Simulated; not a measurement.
# InP, PBE: a self-consistent calculation at fixed positions

Program: an electronic-structure code (development build), plane waves with its own PAW datasets. The cell is a known structure type with other elements put in, then strained and with its atoms displaced. It was generated, and needn't be a real material.

## Input

Lengths are in Å, energies in eV and positions fractional. Keys for the starting density, mixing and convergence are left out.

```yaml
crystal:
  lattice:
    - [0.001719, 2.926156, 2.909119]
    - [2.866567, 0.040805, 2.870033]
    - [2.915382, 2.935885, -0.00801]
  atoms:
    - { symbol: In, position: [0.016, 0.993107, 0.978493] }
    - { symbol: P, position: [0.241254, 0.234057, 0.242548] }
kpoints:
  mp_grid: { grid: [5, 6, 5], shift: [0.0, 0.0, 0.0] }
magnetization:
  spin_polarized: false
scf:
  occupations: { method: fermi_dirac }
  lower_state_search: "off"
hamiltonian:
  pseudopotentials: { kind: paw }
  xc: pbe
basis:
  ecutwfc: 420
```

## Result

- Free energy: -6353.8700 eV per cell, -3176.9350 eV per atom (its zero depends on the PAW datasets)
- Energy extrapolated to zero smearing: -6353.8698 eV per cell
- Valence electrons: 18
- k-points at the start of the run: 76
- Spin: not polarised

Electrons near each atom are the smooth valence density's integral over a sphere (radii in Å: In 1.40, P 1.39). The spheres may overlap, only waves up to 11 Å⁻¹ are summed, and the values aren't ionic charges.

| Atom | Electrons |
|---|---|
| In 1 | 11.64 |
| P 2 | 4.66 |

Long-wave Fourier components of the smooth valence density, as its integral over the cell times exp(-iG·r), in electrons:

| h k l | d, Å | Re | Im |
|---|---|---|---|
| 0 0 1 | 3.372 | 8.32 | -1.20 |
| 1 1 1 | 3.359 | 7.78 | 2.91 |
| 1 0 0 | 3.357 | 8.34 | -3.10 |
| 0 1 0 | 3.297 | 8.36 | -1.85 |
| 1 0 1 | 2.910 | 5.67 | 0.08 |
| 1 1 0 | 2.893 | 5.66 | -0.67 |
| 0 1 1 | 2.889 | 5.55 | 1.06 |
| 1 1 2 | 2.069 | 5.24 | 1.15 |
| 2 1 1 | 2.063 | 5.34 | -0.03 |
| 1 0 -1 | 2.062 | 5.21 | -1.17 |
| 0 1 -1 | 2.041 | 5.22 | -0.44 |
| 1 -1 0 | 2.033 | 5.17 | -0.72 |
| 1 2 1 | 2.028 | 5.13 | 0.68 |
| 2 1 2 | 1.764 | 3.82 | 0.45 |

This state isn't known to be the ground state.
